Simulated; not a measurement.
# Cs, PBE: a self-consistent calculation at fixed positions

Program: an electronic-structure code (development build), plane waves with its own PAW datasets. The cell is a known structure type with other elements put in, then strained and with its atoms displaced. It was generated, and needn't be a real material.

## Input

Lengths are in Å, energies in eV and positions fractional. Keys for the starting density, mixing and convergence are left out.

```yaml
crystal:
  lattice:
    - [-2.852191, 2.794779, 2.803883]
    - [2.806709, -2.810065, 2.773687]
    - [2.864191, 2.822065, -2.81917]
  atoms:
    - { symbol: Cs, position: [0.977826, 0.951907, 0.965377] }
kpoints:
  mp_grid: { grid: [5, 5, 5], shift: [0.5, 0.0, 0.0] }
magnetization:
  spin_polarized: false
scf:
  occupations: { method: fermi_dirac, width: 0.0691 }
  lower_state_search: "off"
hamiltonian:
  pseudopotentials: { kind: paw }
  xc: pbe
basis:
  ecutwfc: 420
```

## Result

- Free energy: -5670.7118 eV per cell, -5670.7118 eV per atom (its zero depends on the PAW datasets)
- Energy extrapolated to zero smearing: -5670.7007 eV per cell
- Valence electrons: 9
- k-points at the start of the run: 63
- Spin: not polarised

Electrons near each atom are the smooth valence density's integral over a sphere (radii in Å: Cs 1.40). The spheres may overlap, only waves up to 11 Å⁻¹ are summed, and the values aren't ionic charges.

| Atom | Electrons |
|---|---|
| Cs 1 | 6.66 |

Long-wave Fourier components of the smooth valence density, as its integral over the cell times exp(-iG·r), in electrons:

| h k l | d, Å | Re | Im |
|---|---|---|---|
| 1 0 -1 | 4.009 | 4.61 | -0.36 |
| 0 0 1 | 3.999 | 4.50 | 0.99 |
| 1 -1 0 | 3.982 | 4.52 | -0.74 |
| 0 1 -1 | 3.968 | 4.56 | 0.39 |
| 1 0 0 | 3.947 | 4.49 | 0.63 |
| 0 1 0 | 3.944 | 4.33 | 1.35 |
| 1 -1 -1 | 2.835 | 2.47 | -0.99 |
| 1 -1 1 | 2.808 | 2.60 | 0.14 |
| 1 1 -1 | 2.788 | 2.49 | 0.57 |
| 1 0 -2 | 2.323 | 1.38 | -0.42 |
| 2 -1 -1 | 2.312 | 1.38 | -0.34 |
| 0 1 -2 | 2.308 | 1.39 | -0.19 |
| 1 1 -2 | 2.304 | 1.40 | 0.01 |
| 0 1 1 | 2.293 | 1.19 | 0.68 |

This state isn't known to be the ground state.
